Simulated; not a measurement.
# Rb2PtCl6, PBEsol: a self-consistent calculation at fixed positions

Program: an electronic-structure code (development build), plane waves with its own PAW datasets. The cell is disordered. It was generated, and needn't be a real material.

## Input

Lengths are in Å, energies in eV and positions fractional. Keys for the starting density, mixing and convergence are left out.

```yaml
crystal:
  lattice:
    - [6.360268, 0.101224, -1.249258]
    - [-1.223218, 6.177499, 1.101241]
    - [0.546284, -0.785694, 6.674473]
  atoms:
    - { symbol: Rb, position: [0.306923, 0.657277, 0.433917] }
    - { symbol: Rb, position: [0.740039, 0.491479, 0.05543] }
    - { symbol: Pt, position: [0.161147, 0.035374, 0.052815] }
    - { symbol: Cl, position: [0.520165, 0.914347, 0.90529] }
    - { symbol: Cl, position: [0.084784, 0.127269, 0.440679] }
    - { symbol: Cl, position: [0.960931, 0.8275, 0.699148] }
    - { symbol: Cl, position: [0.420609, 0.217371, 0.681228] }
    - { symbol: Cl, position: [0.77811, 0.297946, 0.530485] }
    - { symbol: Cl, position: [0.71958, 0.992507, 0.255115] }
kpoints:
  mp_grid: { grid: [3, 3, 3], shift: [0.0, 0.5, 0.0] }
magnetization:
  spin_polarized: false
scf:
  occupations: { method: fermi_dirac }
  lower_state_search: "off"
hamiltonian:
  pseudopotentials: { kind: paw }
  xc: pbesol
basis:
  ecutwfc: 420
```

## Result

- Free energy: -25183.6786 eV per cell, -2798.1865 eV per atom (its zero depends on the PAW datasets)
- Energy extrapolated to zero smearing: -25183.5278 eV per cell
- Valence electrons: 78
- k-points at the start of the run: 14
- Spin: not polarised

Electrons near each atom are the smooth valence density's integral over a sphere (radii in Å: Rb 1.40, Pt 1.40, Cl 1.28). The spheres may overlap, only waves up to 11 Å⁻¹ are summed, and the values aren't ionic charges.

| Atom | Electrons |
|---|---|
| Rb 1 | 7.44 |
| Rb 2 | 7.44 |
| Pt 3 | 16.48 |
| Cl 4 | 6.06 |
| Cl 5 | 6.04 |
| Cl 6 | 6.10 |
| Cl 7 | 6.06 |
| Cl 8 | 6.08 |
| Cl 9 | 6.06 |

Long-wave Fourier components of the smooth valence density, as its integral over the cell times exp(-iG·r), in electrons:

| h k l | d, Å | Re | Im |
|---|---|---|---|
| 0 0 1 | 6.698 | 4.14 | -2.95 |
| 1 0 0 | 6.308 | 5.19 | -4.81 |
| 0 1 0 | 6.255 | 21.9 | -4.99 |
| 1 -1 0 | 4.973 | 6.59 | -11.6 |
| 1 0 -1 | 4.858 | 0.09 | 2.14 |
| 0 1 1 | 4.617 | 10.6 | 1.06 |
| 0 1 -1 | 4.527 | 11.7 | 5.43 |
| 1 0 1 | 4.365 | -0.51 | -6.05 |
| 1 -1 -1 | 4.199 | -0.15 | -12.5 |
| 1 1 0 | 4.050 | 8.44 | -12.7 |
| 1 -1 1 | 3.815 | 15.0 | -14.5 |
| 1 1 -1 | 3.555 | 1.12 | -9.44 |
| 1 1 1 | 3.383 | -14.3 | -20.2 |
| 0 0 2 | 3.349 | 14.4 | -7.11 |

This state isn't known to be the ground state.
